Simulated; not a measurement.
# F6AuOs, r2SCAN with spin-orbit coupling: a self-consistent calculation at fixed positions

Program: an electronic-structure code (development build), plane waves with its own PAW datasets. The cell is a known structure type with other elements put in, at an estimated volume. It was generated, and needn't be a real material.

## Input

Lengths are in Å, energies in eV and positions fractional. Keys for the starting density, mixing and convergence are left out.

```yaml
crystal:
  lattice:
    - [2.481299, 4.297731, 0.0]
    - [-2.481299, 4.297731, 0.0]
    - [0.0, -2.865154, 4.574944]
  atoms:
    - { symbol: F, position: [0.244, 0.624, 0.775] }
    - { symbol: F, position: [0.907, 0.244, 0.775] }
    - { symbol: F, position: [0.624, 0.907, 0.775] }
    - { symbol: F, position: [0.756, 0.376, 0.225] }
    - { symbol: F, position: [0.093, 0.756, 0.225] }
    - { symbol: F, position: [0.376, 0.093, 0.225] }
    - { symbol: Au, position: [0.0, 0.0, 0.0] }
    - { symbol: Os, position: [0.5, 0.5, 0.5], spin: 2, spin_axis: [0.0, -0.53077, 0.84751] }
kpoints:
  mp_grid: { grid: [5, 5, 4], shift: [0.5, 0.5, 0.0] }
magnetization:
  noncollinear: true
  spin_orbit: true
scf:
  occupations: { method: methfessel_paxton, width: 0.1268 }
hamiltonian:
  pseudopotentials: { kind: paw_fr }
  xc: r2scan
basis:
  ecutwfc: 500
```

## Result

- Free energy: -29358.2376 eV per cell, -3669.7797 eV per atom (its zero depends on the PAW datasets)
- Energy extrapolated to zero smearing: -29358.2392 eV per cell
- Valence electrons: 77
- k-points at the start of the run: 51
- Spin: spinor wavefunctions
- Total spin moment of the cell: about (0.0, -0.6, 0.9) μB

Electrons near each atom are the smooth valence density's integral over a sphere (radii in Å: F 0.96, Au 1.40, Os 1.40). The spheres may overlap, only waves up to 11 Å⁻¹ are summed, and the values aren't ionic charges. The spin moments are the program's own, under a smooth weight round each atom that overlaps its neighbours', so an atom can show some of a neighbour's spin and they needn't add up to the total.

| Atom | Electrons | Spin moment (x, y, z), μB |
|---|---|---|
| F 1 | 6.85 | 0.01, -0.06, 0.11 |
| F 2 | 6.84 | -0.01, -0.06, 0.11 |
| F 3 | 6.84 | 0.00, -0.07, 0.11 |
| F 4 | 6.85 | 0.01, -0.06, 0.11 |
| F 5 | 6.84 | -0.01, -0.06, 0.11 |
| F 6 | 6.84 | 0.00, -0.07, 0.11 |
| Au 7 | 19.51 | 0.00, -0.40, 0.67 |
| Os 8 | 14.71 | 0.00, 0.07, -0.12 |

Long-wave Fourier components of the smooth valence density, as its integral over the cell times exp(-iG·r), in electrons:

| h k l | d, Å | Re | Im |
|---|---|---|---|
| 0 0 1 | 4.575 | 8.67 | 0.00 |
| 0 1 0 | 4.101 | 4.68 | 0.00 |
| 1 0 0 | 4.101 | 4.67 | 0.00 |
| 1 1 -1 | 4.101 | 4.67 | 0.00 |
| 0 1 -1 | 3.642 | 27.0 | 0.00 |
| 1 0 -1 | 3.642 | 27.0 | 0.00 |
| 1 1 0 | 3.642 | 27.0 | 0.00 |
| 0 1 1 | 2.681 | 16.1 | 0.00 |
| 1 0 1 | 2.681 | 16.1 | 0.00 |
| 1 1 -2 | 2.681 | 16.1 | 0.00 |
| 1 -1 0 | 2.481 | 2.83 | 0.00 |
| 1 2 -1 | 2.481 | 2.83 | 0.00 |
| 2 1 -1 | 2.481 | 2.83 | 0.00 |
| 0 1 -2 | 2.313 | 1.46 | 0.00 |

This state isn't known to be the ground state.
